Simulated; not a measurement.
# Pr2Co2AlC, PBE +U: a self-consistent calculation at fixed positions

Program: an electronic-structure code (development build), plane waves with its own PAW datasets. The cell is strained, with displaced atoms. It was generated, and needn't be a real material.

## Input

Lengths are in Å, energies in eV and positions fractional. Keys for the starting density, mixing and convergence are left out.

```yaml
crystal:
  lattice:
    - [-2.047737, 3.18521, 4.579024]
    - [4.1378, -0.049742, 0.054155]
    - [1.974067, 3.079543, -4.540354]
  atoms:
    - { symbol: Pr, position: [0.151057, 0.677546, 0.775882] }
    - { symbol: Pr, position: [0.823816, 0.292241, 0.191833] }
    - { symbol: Co, position: [0.2927, 0.008329, 0.315084] }
    - { symbol: Co, position: [0.702895, 0.020135, 0.700774] }
    - { symbol: Al, position: [0.461518, 0.435355, 0.51913] }
    - { symbol: C, position: [0.01679, 0.005249, 0.978479] }
kpoints:
  mp_grid: { grid: [4, 5, 4], shift: [0.0, 0.5, 0.5] }
magnetization:
  spin_polarized: true
scf:
  occupations: { method: gaussian, width: 0.1548 }
hamiltonian:
  pseudopotentials: { kind: paw }
  xc: pbe
  hubbard:
    projectors: all-electron-ortho-atomic
    sites:
      - { species: Co, l: d, u_eff: 3.2 }
      - { species: Pr, l: f, u_eff: 4.8 }
basis:
  ecutwfc: 420
```

## Result

- Free energy: -24905.0120 eV per cell, -4150.8353 eV per atom (its zero depends on the PAW datasets)
- Energy extrapolated to zero smearing: -24904.9840 eV per cell
- Valence electrons: 67
- k-points at the start of the run: 40
- Spin: collinear
- Total spin moment of the cell: about -1.7 μB

Electrons near each atom are the smooth valence density's integral over a sphere (radii in Å: Pr 1.40, Co 1.39, Al 1.40, C 1.06). The spheres may overlap, only waves up to 11 Å⁻¹ are summed, and the values aren't ionic charges. The spin moments are the program's own, from other spheres that don't overlap.

| Atom | Electrons | Spin moment, μB |
|---|---|---|
| Pr 1 | 10.42 | -1.97 |
| Pr 2 | 10.35 | -2.05 |
| Co 3 | 16.95 | 1.40 |
| Co 4 | 16.95 | 1.45 |
| Al 5 | 2.42 | -0.03 |
| C 6 | 3.77 | 0.02 |

Long-wave Fourier components of the smooth valence density, as its integral over the cell times exp(-iG·r), in electrons:

| h k l | d, Å | Re | Im |
|---|---|---|---|
| 1 0 0 | 5.203 | 2.91 | -0.20 |
| 0 0 1 | 5.142 | -4.26 | 1.75 |
| 1 0 -1 | 4.585 | 22.2 | 1.91 |
| 0 1 0 | 3.807 | 24.6 | -3.60 |
| 1 -1 -1 | 3.734 | 23.0 | 4.49 |
| 1 -1 0 | 3.490 | -18.1 | -1.07 |
| 0 1 1 | 3.414 | -17.8 | -0.82 |
| 1 0 1 | 3.131 | -6.21 | 2.99 |
| 0 1 -1 | 2.797 | 1.23 | 0.17 |
| 1 1 0 | 2.776 | 2.62 | 1.40 |
| 2 0 -1 | 2.761 | -12.7 | -1.82 |
| 2 -1 -1 | 2.757 | 2.04 | -1.80 |
| 1 0 -2 | 2.733 | -16.8 | -1.02 |
| 1 -1 -2 | 2.702 | 0.18 | -4.15 |

This state isn't known to be the ground state. An open f shell has many self-consistent states, and a run often ends in a higher one.
